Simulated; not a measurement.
# NiPtF6, PBE: a self-consistent calculation at fixed positions

Program: an electronic-structure code (development build), plane waves with its own PAW datasets. The cell is a crystal's, with a point defect. It was generated, and needn't be a real material.

## Input

Lengths are in Å, energies in eV and positions fractional. Keys for the starting density, mixing and convergence are left out.

```yaml
crystal:
  lattice:
    - [4.842706, -0.15744, 0.104734]
    - [-2.5577, 4.313935, -0.173236]
    - [-2.369928, 1.361365, 4.215147]
  atoms:
    - { symbol: Ni, position: [0.479486, 0.484617, 0.509317] }
    - { symbol: Pt, position: [0.215935, 0.083132, 0.821846] }
    - { symbol: F, position: [0.882279, 0.368596, 0.794426] }
    - { symbol: F, position: [0.629174, 0.770178, 0.764979] }
    - { symbol: F, position: [0.793358, 0.885665, 0.267623] }
    - { symbol: F, position: [0.113233, 0.639784, 0.242404] }
    - { symbol: F, position: [0.367243, 0.215423, 0.27739] }
    - { symbol: F, position: [0.029691, 0.031766, 0.016179] }
kpoints:
  mp_grid: { grid: [5, 5, 4], shift: [0.5, 0.0, 0.0] }
magnetization:
  spin_polarized: true
scf:
  occupations: { method: fermi_dirac }
hamiltonian:
  pseudopotentials: { kind: paw }
  xc: pbe
basis:
  ecutwfc: 420
```

## Result

- Free energy: -23192.1995 eV per cell, -2899.0249 eV per atom (its zero depends on the PAW datasets)
- Energy extrapolated to zero smearing: -23192.1199 eV per cell
- Valence electrons: 78
- k-points at the start of the run: 51
- Spin: collinear
- Total spin moment of the cell: about 0.4 μB

Electrons near each atom are the smooth valence density's integral over a sphere (radii in Å: Ni 1.38, Pt 1.40, F 0.96). The spheres may overlap, only waves up to 11 Å⁻¹ are summed, and the values aren't ionic charges. The spin moments are the program's own, from other spheres that don't overlap.

| Atom | Electrons | Spin moment, μB |
|---|---|---|
| Ni 1 | 18.34 | 0.53 |
| Pt 2 | 18.62 | -0.03 |
| F 3 | 6.62 | 0.01 |
| F 4 | 6.64 | 0.02 |
| F 5 | 6.64 | 0.02 |
| F 6 | 6.64 | 0.04 |
| F 7 | 6.70 | -0.06 |
| F 8 | 7.43 | -0.12 |

Long-wave Fourier components of the smooth valence density, as its integral over the cell times exp(-iG·r), in electrons:

| h k l | d, Å | Re | Im |
|---|---|---|---|
| 0 0 1 | 4.300 | -2.56 | 6.18 |
| 0 1 0 | 4.082 | 0.79 | -4.90 |
| 1 -1 -1 | 4.011 | -8.95 | -7.39 |
| 1 0 0 | 3.903 | -3.77 | -9.64 |
| 1 -1 0 | 3.699 | 28.9 | -6.08 |
| 0 1 1 | 3.445 | 28.5 | 0.76 |
| 1 0 -1 | 3.439 | 21.8 | -1.73 |
| 0 1 -1 | 2.636 | 13.8 | -3.42 |
| 1 0 1 | 2.541 | 18.0 | -3.02 |
| 1 -1 -2 | 2.505 | 7.06 | -0.22 |
| 1 -2 -1 | 2.502 | 6.44 | -4.25 |
| 2 -1 -1 | 2.416 | -3.64 | 0.69 |
| 1 1 0 | 2.369 | 3.38 | -3.09 |
| 1 -1 1 | 2.281 | -7.43 | -0.32 |

This state isn't known to be the ground state.
